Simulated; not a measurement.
# ScSi2, HSE06: a self-consistent calculation at fixed positions

Program: an electronic-structure code (development build), plane waves with its own PAW datasets. The cell matches entry 1538810 of the Crystallography Open Database, at 0.976 times its volume per atom.

## Input

Lengths are in Å, energies in eV and positions fractional. Keys for the starting density, mixing and convergence are left out.

```yaml
crystal:
  lattice:
    - [1.815272, 3.14414, 0.0]
    - [-1.815272, 3.14414, 0.0]
    - [0.0, 0.0, 3.838854]
  atoms:
    - { symbol: Sc, position: [0.0, 0.0, 0.0] }
    - { symbol: Si, position: [0.3333, 0.3334, 0.5] }
    - { symbol: Si, position: [0.6666, 0.6667, 0.5] }
kpoints:
  mp_grid: { grid: [4, 4, 3], shift: [0, 0, 0] }
magnetization:
  spin_polarized: false
scf:
  occupations: { method: fermi_dirac, width: 0.0194 }
hamiltonian:
  pseudopotentials: { kind: paw }
  xc: hse06
basis:
  ecutwfc: 420
```

## Result

The hybrid ran on the mesh above. Its free energy and density were then corrected to a 6×6×5 mesh, by adding the change that a PBE run showed between the two meshes.

- Free energy: -3408.6478 eV per cell, -1136.2159 eV per atom (its zero depends on the PAW datasets)
- Valence electrons: 19
- k-points at the start of the run: 14
- Spin: not polarised

Electrons near each atom are the smooth valence density's integral over a sphere (radii in Å: Sc 1.40, Si 1.40). The spheres may overlap, only waves up to 11 Å⁻¹ are summed, and the values aren't ionic charges.

| Atom | Electrons |
|---|---|
| Sc 1 | 9.70 |
| Si 2 | 4.35 |
| Si 3 | 4.35 |

Long-wave Fourier components of the smooth valence density, as its integral over the cell times exp(-iG·r), in electrons:

| h k l | d, Å | Re | Im |
|---|---|---|---|
| 0 0 1 | 3.839 | 3.79 | 0.00 |
| 1 0 0 | 3.144 | 5.28 | 0.00 |
| 0 1 0 | 3.144 | 5.28 | 0.00 |
| 1 1 0 | 3.144 | 5.28 | 0.00 |
| 0 1 1 | 2.432 | 5.61 | 0.00 |
| 0 1 -1 | 2.432 | 5.61 | 0.00 |
| 1 0 1 | 2.432 | 5.61 | 0.00 |
| 1 0 -1 | 2.432 | 5.61 | 0.00 |
| 1 1 1 | 2.432 | 5.61 | 0.00 |
| 1 1 -1 | 2.432 | 5.61 | 0.00 |
| 0 0 2 | 1.919 | 3.81 | 0.00 |
| 1 -1 0 | 1.815 | 3.24 | 0.00 |
| 2 1 0 | 1.815 | 3.24 | 0.00 |
| 1 2 0 | 1.815 | 3.24 | 0.00 |

This state isn't known to be the ground state.
